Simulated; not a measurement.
# NBiCa3, PBE: a self-consistent calculation at fixed positions

Program: an electronic-structure code (development build), plane waves with its own PAW datasets. The cell is strained, with displaced atoms. It was generated, and needn't be a real material.

## Input

Lengths are in Å, energies in eV and positions fractional. Keys for the starting density, mixing and convergence are left out.

```yaml
crystal:
  lattice:
    - [4.851331, -0.009184, -0.040512]
    - [-0.009184, 4.897913, 0.001386]
    - [-0.040512, 0.001386, 4.90487]
  atoms:
    - { symbol: "N", position: [0.483506, 0.506062, 0.51061] }
    - { symbol: Bi, position: [0.006828, 0.981744, 0.011287] }
    - { symbol: Ca, position: [0.007485, 0.511546, 0.46988] }
    - { symbol: Ca, position: [0.4848, 0.989869, 0.508008] }
    - { symbol: Ca, position: [0.488, 0.510587, 0.98804] }
kpoints:
  mp_grid: { grid: [4, 4, 4], shift: [0.0, 0.5, 0.0] }
magnetization:
  spin_polarized: false
scf:
  occupations: { method: fermi_dirac }
  lower_state_search: "off"
hamiltonian:
  pseudopotentials: { kind: paw }
  xc: pbe
basis:
  ecutwfc: 420
```

## Result

- Free energy: -18236.0700 eV per cell, -3647.2140 eV per atom (its zero depends on the PAW datasets)
- Energy extrapolated to zero smearing: -18236.0692 eV per cell
- Valence electrons: 50
- k-points at the start of the run: 32
- Spin: not polarised

Electrons near each atom are the smooth valence density's integral over a sphere (radii in Å: N 1.02, Bi 1.40, Ca 1.40). The spheres may overlap, only waves up to 11 Å⁻¹ are summed, and the values aren't ionic charges.

| Atom | Electrons |
|---|---|
| N 1 | 4.75 |
| Bi 2 | 13.02 |
| Ca 3 | 8.58 |
| Ca 4 | 8.55 |
| Ca 5 | 8.55 |

Long-wave Fourier components of the smooth valence density, as its integral over the cell times exp(-iG·r), in electrons:

| h k l | d, Å | Re | Im |
|---|---|---|---|
| 0 0 1 | 4.904 | -0.55 | -1.00 |
| 0 1 0 | 4.898 | -0.72 | 3.08 |
| 1 0 0 | 4.851 | -0.60 | -2.65 |
| 1 0 -1 | 3.478 | 7.01 | 3.33 |
| 0 1 1 | 3.466 | 6.86 | 0.57 |
| 0 1 -1 | 3.465 | 6.65 | 0.36 |
| 1 -1 0 | 3.453 | 6.68 | -0.34 |
| 1 1 0 | 3.440 | 6.96 | 0.73 |
| 1 0 1 | 3.421 | 6.89 | -2.42 |
| 1 -1 -1 | 2.840 | 20.1 | -1.42 |
| 1 1 -1 | 2.832 | 19.7 | -0.27 |
| 1 -1 1 | 2.807 | 19.5 | 0.28 |
| 1 1 1 | 2.801 | 19.8 | 1.40 |
| 0 0 2 | 2.452 | 22.3 | 0.70 |

This state isn't known to be the ground state.
